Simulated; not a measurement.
# OsBa2O6H4, r2SCAN: a self-consistent calculation at fixed positions

Program: an electronic-structure code (development build), plane waves with its own PAW datasets. The cell is a known structure type with other elements put in, at an estimated volume. It was generated, and needn't be a real material.

## Input

Lengths are in Å, energies in eV and positions fractional. Keys for the starting density, mixing and convergence are left out.

```yaml
crystal:
  lattice:
    - [0.0, 5.531966, 0.0]
    - [5.531966, 0.0, 0.0]
    - [2.765983, 2.765983, -4.663288]
  atoms:
    - { symbol: Os, position: [0.5, 0.5, 0.0] }
    - { symbol: Ba, position: [0.25, 0.75, 0.5] }
    - { symbol: Ba, position: [0.75, 0.25, 0.5] }
    - { symbol: O, position: [0.3147, 0.3147, 0.3706] }
    - { symbol: O, position: [0.6853, 0.6853, 0.6294] }
    - { symbol: O, position: [0.752, 0.752, 0.0] }
    - { symbol: O, position: [0.752, 0.248, 0.0] }
    - { symbol: O, position: [0.248, 0.248, 0.0] }
    - { symbol: O, position: [0.248, 0.752, 0.0] }
    - { symbol: H, position: [0.874797, 0.874797, 0.0] }
    - { symbol: H, position: [0.874797, 0.125203, 0.0] }
    - { symbol: H, position: [0.125203, 0.125203, 0.0] }
    - { symbol: H, position: [0.125203, 0.874797, 0.0] }
kpoints:
  mp_grid: { grid: [4, 4, 4], shift: [0.0, 0.0, 0.5] }
magnetization:
  spin_polarized: false
scf:
  occupations: { method: fermi_dirac, width: 0.132 }
  lower_state_search: "off"
hamiltonian:
  pseudopotentials: { kind: paw }
  xc: r2scan
basis:
  ecutwfc: 500
```

## Result

- Free energy: -26802.4510 eV per cell, -2061.7270 eV per atom (its zero depends on the PAW datasets)
- Energy extrapolated to zero smearing: -26802.2855 eV per cell
- Valence electrons: 76
- k-points at the start of the run: 11
- Spin: not polarised

Electrons near each atom are the smooth valence density's integral over a sphere (radii in Å: Os 1.40, Ba 1.40, O 0.95, H 0.66). The spheres may overlap, only waves up to 11 Å⁻¹ are summed, and the values aren't ionic charges.

| Atom | Electrons |
|---|---|
| Os 1 | 16.52 |
| Ba 2 | 7.34 |
| Ba 3 | 7.34 |
| O 4 | 5.89 |
| O 5 | 5.89 |
| O 6 | 5.95 |
| O 7 | 5.95 |
| O 8 | 5.95 |
| O 9 | 5.95 |
| H 10 | 1.10 |
| H 11 | 1.10 |
| H 12 | 1.10 |
| H 13 | 1.10 |

Long-wave Fourier components of the smooth valence density, as its integral over the cell times exp(-iG·r), in electrons:

| h k l | d, Å | Re | Im |
|---|---|---|---|
| 0 1 0 | 4.758 | -14.2 | 0.00 |
| 0 1 1 | 4.758 | -14.2 | 0.00 |
| 1 0 0 | 4.758 | -14.2 | 0.00 |
| 1 0 1 | 4.758 | -14.2 | 0.00 |
| 0 0 1 | 4.663 | 17.3 | 0.00 |
| 1 1 1 | 3.912 | 12.4 | 0.00 |
| 1 -1 0 | 3.912 | 12.4 | 0.00 |
| 1 1 0 | 2.997 | 10.4 | 0.00 |
| 1 1 2 | 2.997 | 10.4 | 0.00 |
| 1 -1 1 | 2.997 | 10.4 | 0.00 |
| 1 -1 -1 | 2.997 | 10.4 | 0.00 |
| 0 2 1 | 2.766 | 5.40 | 0.00 |
| 2 0 1 | 2.766 | 5.40 | 0.00 |
| 0 1 2 | 2.710 | 1.48 | 0.00 |

This state isn't known to be the ground state.
